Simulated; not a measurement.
# F2S2Ho2, PBE: a self-consistent calculation at fixed positions

Program: an electronic-structure code (development build), plane waves with its own PAW datasets. The cell is strained, with displaced atoms. It was generated, and needn't be a real material.

## Input

Lengths are in Å, energies in eV and positions fractional. Keys for the starting density, mixing and convergence are left out.

```yaml
crystal:
  lattice:
    - [3.77199, -0.017465, -0.006768]
    - [-0.017465, 3.772594, -0.004323]
    - [-0.012258, -0.007831, 6.831726]
  atoms:
    - { symbol: F, position: [0.747132, 0.238777, 0.005384] }
    - { symbol: F, position: [0.246839, 0.757877, 0.00537] }
    - { symbol: S, position: [0.262863, 0.249205, 0.637236] }
    - { symbol: S, position: [0.745076, 0.755392, 0.352221] }
    - { symbol: Ho, position: [0.252721, 0.24178, 0.223036] }
    - { symbol: Ho, position: [0.759835, 0.756245, 0.767444] }
kpoints:
  mp_grid: { grid: [5, 5, 3], shift: [0.0, 0.0, 0.0] }
magnetization:
  spin_polarized: false
scf:
  occupations: { method: fermi_dirac }
  lower_state_search: "off"
hamiltonian:
  pseudopotentials: { kind: paw }
  xc: pbe
basis:
  ecutwfc: 420
```

## Result

- Free energy: -26065.3234 eV per cell, -4344.2206 eV per atom (its zero depends on the PAW datasets)
- Energy extrapolated to zero smearing: -26064.6359 eV per cell
- Valence electrons: 68
- k-points at the start of the run: 38
- Spin: not polarised

Electrons near each atom are the smooth valence density's integral over a sphere (radii in Å: F 0.96, S 1.32, Ho 1.40). The spheres may overlap, only waves up to 11 Å⁻¹ are summed, and the values aren't ionic charges.

| Atom | Electrons |
|---|---|
| F 1 | 6.73 |
| F 2 | 6.73 |
| S 3 | 5.37 |
| S 4 | 5.37 |
| Ho 5 | 18.88 |
| Ho 6 | 18.84 |

Long-wave Fourier components of the smooth valence density, as its integral over the cell times exp(-iG·r), in electrons:

| h k l | d, Å | Re | Im |
|---|---|---|---|
| 0 0 1 | 6.832 | 12.1 | -0.52 |
| 0 1 0 | 3.772 | 2.28 | 0.01 |
| 1 0 0 | 3.772 | 0.29 | -0.02 |
| 0 0 2 | 3.416 | -18.0 | -2.57 |
| 1 0 -1 | 3.307 | 23.9 | -1.72 |
| 0 1 -1 | 3.306 | 24.4 | -0.41 |
| 0 1 1 | 3.299 | -22.8 | -0.95 |
| 1 0 1 | 3.297 | -23.3 | 0.31 |
| 1 -1 0 | 2.680 | 18.9 | -1.27 |
| 1 1 0 | 2.655 | -18.6 | 1.29 |
| 1 0 -2 | 2.536 | 9.68 | -0.93 |
| 0 1 -2 | 2.535 | 9.66 | -0.54 |
| 0 1 2 | 2.529 | -10.6 | -0.71 |
| 1 0 2 | 2.527 | -10.5 | -0.29 |

This state isn't known to be the ground state.
